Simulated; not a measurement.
# F2Sr2Se2Cu2, r2SCAN +U: a self-consistent calculation at fixed positions

Program: an electronic-structure code (development build), plane waves with its own PAW datasets. The cell matches entry 1528748 of the Crystallography Open Database, at 1.041 times its volume per atom.

## Input

Lengths are in Å, energies in eV and positions fractional. Keys for the starting density, mixing and convergence are left out.

```yaml
crystal:
  lattice:
    - [4.1181533, 0.0, 0.0]
    - [0.0, 4.1181533, 0.0]
    - [0.0, 0.0, 8.96202596]
  atoms:
    - { symbol: F, position: [0.25, 0.75, 0.5], spin: 0.6 }
    - { symbol: F, position: [0.75, 0.25, 0.5], spin: 0.6 }
    - { symbol: Sr, position: [0.25, 0.25, 0.1601], spin: 0.6 }
    - { symbol: Sr, position: [0.75, 0.75, 0.8399], spin: 0.6 }
    - { symbol: Se, position: [0.25, 0.25, 0.6708], spin: 0.6 }
    - { symbol: Se, position: [0.75, 0.75, 0.3292], spin: 0.6 }
    - { symbol: Cu, position: [0.25, 0.75, 0.0], spin: 3.09 }
    - { symbol: Cu, position: [0.75, 0.25, 0.0], spin: -3.09 }
kpoints:
  mp_grid: { grid: [5, 5, 2], shift: [0.5, 0.5, 0.0] }
magnetization:
  spin_polarized: true
scf:
  occupations: { method: fermi_dirac }
  lower_state_search: "off"
hamiltonian:
  pseudopotentials: { kind: paw }
  xc: r2scan
  hubbard:
    projectors: all-electron-ortho-atomic
    sites: [{ species: Cu, l: d, u_eff: 4.47 }]
basis:
  ecutwfc: 500
```

## Result

- Free energy: -32941.0778 eV per cell, -4117.6347 eV per atom (its zero depends on the PAW datasets)
- Valence electrons: 104
- Spin: collinear
- Total spin moment of the cell: about 3.3 μB

Electrons near each atom are the smooth valence density's integral over a sphere (radii in Å: F 0.96, Sr 1.40, Se 1.40, Cu 1.40). The spheres may overlap, only waves up to 11 Å⁻¹ are summed, and the values aren't ionic charges. The spin moments are the program's own, from other spheres that don't overlap.

| Atom | Electrons | Spin moment, μB |
|---|---|---|
| F 1 | 6.58 | 0.38 |
| F 2 | 6.58 | 0.38 |
| Sr 3 | 8.37 | 0.03 |
| Sr 4 | 8.37 | 0.03 |
| Se 5 | 14.65 | 0.74 |
| Se 6 | 14.65 | 0.74 |
| Cu 7 | 18.75 | 0.06 |
| Cu 8 | 18.75 | 0.06 |

Long-wave Fourier components of the smooth valence density, as its integral over the cell times exp(-iG·r), in electrons:

| h k l | d, Å | Re | Im |
|---|---|---|---|
| 0 0 1 | 8.962 | 18.0 | 0.00 |
| 0 0 2 | 4.481 | 26.1 | 0.00 |
| 0 1 1 | 3.742 | 11.8 | 0.00 |
| 0 1 -1 | 3.742 | -11.8 | 0.00 |
| 1 0 1 | 3.742 | 11.8 | 0.00 |
| 1 0 -1 | 3.742 | -11.8 | 0.00 |
| 0 1 2 | 3.032 | -26.6 | 0.00 |
| 0 1 -2 | 3.032 | 26.6 | 0.00 |
| 1 0 2 | 3.032 | -26.6 | 0.00 |
| 1 0 -2 | 3.032 | 26.6 | 0.00 |
| 0 0 3 | 2.987 | 30.6 | 0.00 |
| 1 1 0 | 2.912 | 9.56 | 0.00 |
| 1 -1 0 | 2.912 | -9.56 | 0.00 |
| 1 1 1 | 2.769 | 22.9 | 0.00 |

This state isn't known to be the ground state.
